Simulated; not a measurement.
# Sn2Ca6H4, PBE with spin-orbit coupling: a self-consistent calculation at fixed positions

Program: an electronic-structure code (development build), plane waves with its own PAW datasets. The cell matches entry 4323536 of the Crystallography Open Database, at 0.977 times its volume per atom.

## Input

Lengths are in Å, energies in eV and positions fractional. Keys for the starting density, mixing and convergence are left out.

```yaml
crystal:
  lattice:
    - [4.398976, 5.641863, 0.0]
    - [4.398976, -5.641863, 0.0]
    - [0.0, 0.0, -5.179936]
  atoms:
    - { symbol: Sn, position: [0.69299, 0.30701, 0.75] }
    - { symbol: Sn, position: [0.30701, 0.69299, 0.25] }
    - { symbol: Ca, position: [0.1105, 0.8895, 0.75] }
    - { symbol: Ca, position: [0.8895, 0.1105, 0.25] }
    - { symbol: Ca, position: [0.59063, 0.81357, 0.75] }
    - { symbol: Ca, position: [0.40937, 0.18643, 0.25] }
    - { symbol: Ca, position: [0.81357, 0.59063, 0.25] }
    - { symbol: Ca, position: [0.18643, 0.40937, 0.75] }
    - { symbol: H, position: [0.149, 0.149, 0.0] }
    - { symbol: H, position: [0.851, 0.851, 0.5] }
    - { symbol: H, position: [0.851, 0.851, 0.0] }
    - { symbol: H, position: [0.149, 0.149, 0.5] }
kpoints:
  mp_grid: { grid: [3, 3, 4], shift: [0.5, 0.5, 0.0] }
magnetization:
  noncollinear: true
  spin_orbit: true
scf:
  occupations: { method: gaussian, width: 0.0472 }
hamiltonian:
  pseudopotentials: { kind: paw_fr }
  xc: pbe
basis:
  ecutwfc: 420
```

## Result

- Free energy: -23025.2028 eV per cell, -1918.7669 eV per atom (its zero depends on the PAW datasets)
- Energy extrapolated to zero smearing: -23025.2028 eV per cell
- Valence electrons: 92
- k-points at the start of the run: 12
- Spin: spinor wavefunctions, with every site's spin moment under 0.01 μB

Electrons near each atom are the smooth valence density's integral over a sphere (radii in Å: Sn 1.40, Ca 1.40, H 0.66). The spheres may overlap, only waves up to 11 Å⁻¹ are summed, and the values aren't ionic charges.

| Atom | Electrons |
|---|---|
| Sn 1 | 12.30 |
| Sn 2 | 12.30 |
| Ca 3 | 8.49 |
| Ca 4 | 8.49 |
| Ca 5 | 8.44 |
| Ca 6 | 8.44 |
| Ca 7 | 8.44 |
| Ca 8 | 8.44 |
| H 9 | 0.69 |
| H 10 | 0.69 |
| H 11 | 0.69 |
| H 12 | 0.69 |

Long-wave Fourier components of the smooth valence density, as its integral over the cell times exp(-iG·r), in electrons:

| h k l | d, Å | Re | Im |
|---|---|---|---|
| 0 1 0 | 6.938 | -1.03 | 0.00 |
| 1 0 0 | 6.938 | -1.03 | 0.00 |
| 1 -1 0 | 5.642 | -5.66 | 0.00 |
| 1 1 0 | 4.399 | 11.0 | 0.00 |
| 0 1 1 | 4.151 | 5.18 | 0.00 |
| 0 1 -1 | 4.151 | -5.18 | 0.00 |
| 1 0 1 | 4.151 | -5.18 | 0.00 |
| 1 0 -1 | 4.151 | 5.18 | 0.00 |
| 1 -1 1 | 3.816 | -0.20 | 0.00 |
| 1 -1 -1 | 3.816 | 0.20 | 0.00 |
| 0 2 0 | 3.469 | -16.2 | 0.00 |
| 2 0 0 | 3.469 | -16.2 | 0.00 |
| 1 -2 0 | 3.458 | 15.9 | 0.00 |
| 2 -1 0 | 3.458 | 15.9 | 0.00 |

This state isn't known to be the ground state.
